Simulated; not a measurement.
# PtPb3, PBE: a self-consistent calculation at fixed positions

Program: an electronic-structure code (development build), plane waves with its own PAW datasets. The cell is a known structure type with other elements put in, at an estimated volume. It was generated, and needn't be a real material.

## Input

Lengths are in Å, energies in eV and positions fractional. Keys for the starting density, mixing and convergence are left out.

```yaml
crystal:
  lattice:
    - [4.73553, 0.0, 0.0]
    - [0.0, 4.73553, 0.0]
    - [0.0, 0.0, 4.73553]
  atoms:
    - { symbol: Pt, position: [0.0, 0.0, 0.0] }
    - { symbol: Pb, position: [0.0, 0.5, 0.5] }
    - { symbol: Pb, position: [0.5, 0.0, 0.5] }
    - { symbol: Pb, position: [0.5, 0.5, 0.0] }
kpoints:
  mp_grid: { grid: [4, 4, 4], shift: [0.5, 0.5, 0.5] }
magnetization:
  spin_polarized: false
scf:
  occupations: { method: methfessel_paxton, width: 0.0262 }
  lower_state_search: "off"
hamiltonian:
  pseudopotentials: { kind: paw }
  xc: pbe
basis:
  ecutwfc: 420
```

## Result

- Free energy: -48241.7757 eV per cell, -12060.4439 eV per atom (its zero depends on the PAW datasets)
- Energy extrapolated to zero smearing: -48241.7751 eV per cell
- Valence electrons: 60
- k-points at the start of the run: 4
- Spin: not polarised

Electrons near each atom are the smooth valence density's integral over a sphere (radii in Å: Pt 1.40, Pb 1.40). The spheres may overlap, only waves up to 11 Å⁻¹ are summed, and the values aren't ionic charges.

| Atom | Electrons |
|---|---|
| Pt 1 | 16.69 |
| Pb 2 | 11.97 |
| Pb 3 | 11.97 |
| Pb 4 | 11.97 |

Long-wave Fourier components of the smooth valence density, as its integral over the cell times exp(-iG·r), in electrons:

| h k l | d, Å | Re | Im |
|---|---|---|---|
| 0 0 1 | 4.736 | 4.09 | 0.00 |
| 0 1 0 | 4.736 | 4.09 | 0.00 |
| 1 0 0 | 4.736 | 4.09 | 0.00 |
| 0 1 1 | 3.349 | 3.67 | 0.00 |
| 0 1 -1 | 3.349 | 3.67 | 0.00 |
| 1 0 1 | 3.349 | 3.67 | 0.00 |
| 1 0 -1 | 3.349 | 3.67 | 0.00 |
| 1 1 0 | 3.349 | 3.67 | 0.00 |
| 1 -1 0 | 3.349 | 3.67 | 0.00 |
| 1 1 1 | 2.734 | 30.0 | 0.00 |
| 1 1 -1 | 2.734 | 30.0 | 0.00 |
| 1 -1 1 | 2.734 | 30.0 | 0.00 |
| 1 -1 -1 | 2.734 | 30.0 | 0.00 |
| 0 0 2 | 2.368 | 25.0 | 0.00 |

This state isn't known to be the ground state.
